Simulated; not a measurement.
# Cu2Al2S4, r2SCAN: a self-consistent calculation at fixed positions

Program: an electronic-structure code (development build), plane waves with its own PAW datasets. The cell matches entry 9009930 of the Crystallography Open Database, at 0.963 times its volume per atom.

## Input

Lengths are in Å, energies in eV and positions fractional. Keys for the starting density, mixing and convergence are left out.

```yaml
crystal:
  lattice:
    - [-2.63382939, 2.63382939, 5.15743854]
    - [2.63382939, -2.63382939, 5.15743854]
    - [2.63382939, 2.63382939, -5.15743854]
  atoms:
    - { symbol: Cu, position: [0.0, 0.0, 0.0] }
    - { symbol: Cu, position: [0.75, 0.25, 0.5] }
    - { symbol: Al, position: [0.5, 0.5, 0.0] }
    - { symbol: Al, position: [0.25, 0.75, 0.5] }
    - { symbol: S, position: [0.375, 0.393, 0.518] }
    - { symbol: S, position: [0.607, 0.125, 0.982] }
    - { symbol: S, position: [0.875, 0.857, 0.482] }
    - { symbol: S, position: [0.143, 0.625, 0.018] }
kpoints:
  mp_grid: { grid: [4, 4, 5], shift: [0.0, 0.0, 0.5] }
magnetization:
  spin_polarized: true
scf:
  occupations: { method: fermi_dirac }
hamiltonian:
  pseudopotentials: { kind: paw }
  xc: r2scan
basis:
  ecutwfc: 500
```

## Result

- Free energy: -17974.1925 eV per cell, -2246.7741 eV per atom (its zero depends on the PAW datasets)
- Energy extrapolated to zero smearing: -17974.1925 eV per cell
- Valence electrons: 68
- k-points at the start of the run: 27
- Spin: collinear, with every site's spin moment under 0.01 μB

Electrons near each atom are the smooth valence density's integral over a sphere (radii in Å: Cu 1.40, Al 1.40, S 1.32). The spheres may overlap, only waves up to 11 Å⁻¹ are summed, and the values aren't ionic charges.

| Atom | Electrons |
|---|---|
| Cu 1 | 18.72 |
| Cu 2 | 18.72 |
| Al 3 | 2.74 |
| Al 4 | 2.74 |
| S 5 | 5.63 |
| S 6 | 5.63 |
| S 7 | 5.63 |
| S 8 | 5.63 |

Long-wave Fourier components of the smooth valence density, as its integral over the cell times exp(-iG·r), in electrons:

| h k l | d, Å | Re | Im |
|---|---|---|---|
| 0 1 0 | 4.691 | 14.7 | -14.7 |
| 0 1 -1 | 4.691 | 14.7 | 14.7 |
| 1 0 0 | 4.691 | 14.7 | 14.7 |
| 1 0 -1 | 4.691 | 14.7 | -14.7 |
| 0 2 -1 | 3.020 | 30.2 | -10.7 |
| 1 1 0 | 3.020 | 30.2 | 10.7 |
| 1 1 -2 | 3.020 | 30.2 | 10.7 |
| 2 0 -1 | 3.020 | 30.2 | -10.7 |
| 1 2 -2 | 2.879 | 14.4 | -14.4 |
| 1 2 -1 | 2.879 | 14.4 | 14.4 |
| 2 1 -2 | 2.879 | 14.4 | 14.4 |
| 2 1 -1 | 2.879 | 14.4 | -14.4 |
| 1 -1 1 | 2.634 | 19.8 | 0.00 |
| 1 -1 -1 | 2.634 | 19.8 | 0.00 |

This state isn't known to be the ground state.
